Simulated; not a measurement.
# Na4Mg2Pb2, r2SCAN: a self-consistent calculation at fixed positions

Program: an electronic-structure code (development build), plane waves with its own PAW datasets. The cell is strained, with displaced atoms. It was generated, and needn't be a real material.

## Input

Lengths are in Å, energies in eV and positions fractional. Keys for the starting density, mixing and convergence are left out.

```yaml
crystal:
  lattice:
    - [5.164225, 0.014773, 0.020536]
    - [-2.569319, 4.450582, -0.014703]
    - [0.040874, -0.010194, 10.199326]
  atoms:
    - { symbol: Na, position: [0.290512, 0.623264, 0.574201] }
    - { symbol: Na, position: [0.678072, 0.335128, 0.08063] }
    - { symbol: Na, position: [0.342335, 0.66786, 0.911579] }
    - { symbol: Na, position: [0.692464, 0.316272, 0.410136] }
    - { symbol: Mg, position: [0.986722, 0.008089, 0.249801] }
    - { symbol: Mg, position: [0.004351, 0.970469, 0.752503] }
    - { symbol: Pb, position: [0.359552, 0.682703, 0.222972] }
    - { symbol: Pb, position: [0.654832, 0.318744, 0.758751] }
kpoints:
  mp_grid: { grid: [4, 4, 2], shift: [0.5, 0.0, 0.5] }
magnetization:
  spin_polarized: false
scf:
  occupations: { method: fermi_dirac, width: 0.1459 }
  lower_state_search: "off"
hamiltonian:
  pseudopotentials: { kind: paw }
  xc: r2scan
basis:
  ecutwfc: 500
```

## Result

- Free energy: -33650.7988 eV per cell, -4206.3498 eV per atom (its zero depends on the PAW datasets)
- Energy extrapolated to zero smearing: -33650.7686 eV per cell
- Valence electrons: 84
- k-points at the start of the run: 16
- Spin: not polarised

Electrons near each atom are the smooth valence density's integral over a sphere (radii in Å: Na 1.40, Mg 1.40, Pb 1.40). The spheres may overlap, only waves up to 11 Å⁻¹ are summed, and the values aren't ionic charges.

| Atom | Electrons |
|---|---|
| Na 1 | 8.21 |
| Na 2 | 8.25 |
| Na 3 | 8.26 |
| Na 4 | 8.22 |
| Mg 5 | 8.80 |
| Mg 6 | 8.80 |
| Pb 7 | 12.16 |
| Pb 8 | 12.15 |

Long-wave Fourier components of the smooth valence density, as the integral over the cell of the density times exp(-iG·r), in electrons:

| h k l | d, Å | Re | Im |
|---|---|---|---|
| 0 0 1 | 10.199 | 3.02 | -0.20 |
| 0 0 2 | 5.099 | -23.1 | -1.08 |
| 1 0 0 | 4.480 | -8.25 | 1.26 |
| 0 1 0 | 4.458 | -8.50 | -0.42 |
| 1 -1 0 | 4.457 | -10.7 | 1.45 |
| 1 0 1 | 4.111 | -5.02 | 0.92 |
| 1 -1 1 | 4.096 | 8.22 | 0.35 |
| 1 0 -1 | 4.093 | -2.24 | -0.39 |
| 0 1 -1 | 4.088 | -3.48 | 3.17 |
| 0 1 1 | 4.082 | 3.60 | 0.90 |
| 1 -1 -1 | 4.073 | -7.35 | -0.65 |
| 0 0 3 | 3.400 | -6.51 | -1.01 |
| 1 0 2 | 3.376 | -14.1 | -1.89 |
| 1 -1 2 | 3.369 | -12.2 | 1.48 |

This state isn't known to be the ground state.
